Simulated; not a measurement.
# Ba4B4O12Mg2, PBE: a self-consistent calculation at fixed positions

Program: an electronic-structure code (development build), plane waves with its own PAW datasets. The cell is strained, with displaced atoms. It was generated, and needn't be a real material.

## Input

Lengths are in Å, energies in eV and positions fractional. Keys for the starting density, mixing and convergence are left out.

```yaml
crystal:
  lattice:
    - [5.343174, 3.024964, -5.509204]
    - [-2.627007, 4.414472, -0.025634]
    - [2.654014, 1.456576, 5.460836]
  atoms:
    - { symbol: Ba, position: [0.274226, 0.484221, 0.939505] }
    - { symbol: Ba, position: [0.780214, 0.995767, 0.449024] }
    - { symbol: Ba, position: [0.227105, 0.006584, 0.547175] }
    - { symbol: Ba, position: [0.721463, 0.505635, 0.041564] }
    - { symbol: B, position: [0.103556, 0.509252, 0.333696] }
    - { symbol: B, position: [0.593453, 0.994516, 0.816339] }
    - { symbol: B, position: [0.41696, 0.999522, 0.186596] }
    - { symbol: B, position: [0.912432, 0.494111, 0.676361] }
    - { symbol: O, position: [0.001437, 0.733207, 0.228929] }
    - { symbol: O, position: [0.507341, 0.233546, 0.749638] }
    - { symbol: O, position: [0.021385, 0.275075, 0.250159] }
    - { symbol: O, position: [0.515478, 0.772033, 0.742722] }
    - { symbol: O, position: [0.247872, 0.485628, 0.465788] }
    - { symbol: O, position: [0.738445, 0.991837, 0.974539] }
    - { symbol: O, position: [0.493322, 0.771211, 0.264862] }
    - { symbol: O, position: [0.9903, 0.27584, 0.76018] }
    - { symbol: O, position: [0.26686, 0.01015, 0.040098] }
    - { symbol: O, position: [0.760454, 0.494333, 0.535462] }
    - { symbol: O, position: [0.48953, 0.212992, 0.264017] }
    - { symbol: O, position: [0.982663, 0.7294, 0.754572] }
    - { symbol: Mg, position: [0.004838, 0.001096, 0.998011] }
    - { symbol: Mg, position: [0.505198, 0.49056, 0.509009] }
kpoints:
  mp_grid: { grid: [3, 4, 3], shift: [0.0, 0.0, 0.0] }
magnetization:
  spin_polarized: false
scf:
  occupations: { method: fermi_dirac }
  lower_state_search: "off"
hamiltonian:
  pseudopotentials: { kind: paw }
  xc: pbe
basis:
  ecutwfc: 420
```

## Result

- Free energy: -35107.4339 eV per cell, -1595.7924 eV per atom (its zero depends on the PAW datasets)
- Energy extrapolated to zero smearing: -35107.4339 eV per cell
- Valence electrons: 144
- k-points at the start of the run: 19
- Spin: not polarised

Electrons near each atom are the smooth valence density's integral over a sphere (radii in Å: Ba 1.40, B 1.15, O 0.95, Mg 1.40). The spheres may overlap, only waves up to 11 Å⁻¹ are summed, and the values aren't ionic charges.

| Atom | Electrons |
|---|---|
| Ba 1 | 7.47 |
| Ba 2 | 7.48 |
| Ba 3 | 7.48 |
| Ba 4 | 7.48 |
| B 5 | 5.21 |
| B 6 | 5.40 |
| B 7 | 5.92 |
| B 8 | 5.63 |
| O 9 | 5.80 |
| O 10 | 5.87 |
| O 11 | 5.88 |
| O 12 | 5.96 |
| O 13 | 5.98 |
| O 14 | 5.90 |
| O 15 | 5.89 |
| O 16 | 5.93 |
| O 17 | 5.91 |
| O 18 | 5.92 |
| O 19 | 6.01 |
| O 20 | 5.92 |
| Mg 21 | 9.70 |
| Mg 22 | 9.77 |

Long-wave Fourier components of the smooth valence density, as the integral over the cell of the density times exp(-iG·r), in electrons:

| h k l | d, Å | Re | Im |
|---|---|---|---|
| 1 0 0 | 8.040 | -0.74 | 0.26 |
| 0 0 1 | 6.085 | -0.40 | 0.86 |
| 1 0 -1 | 5.476 | 14.6 | 0.33 |
| 0 1 0 | 5.135 | 0.38 | -1.57 |
| 1 0 1 | 4.401 | 6.99 | -0.06 |
| 1 -1 0 | 4.363 | 9.70 | -0.84 |
| 1 1 0 | 4.293 | 3.15 | 0.09 |
| 2 0 0 | 4.020 | 19.3 | -0.21 |
| 0 1 -1 | 3.973 | 18.5 | 3.46 |
| 0 1 1 | 3.877 | 19.3 | -1.38 |
| 1 1 -1 | 3.765 | -0.99 | -0.91 |
| 2 0 -1 | 3.763 | 0.51 | -1.36 |
| 1 -1 -1 | 3.727 | 0.18 | -1.04 |
| 1 -1 1 | 3.389 | 0.44 | 0.34 |

This state isn't known to be the ground state.
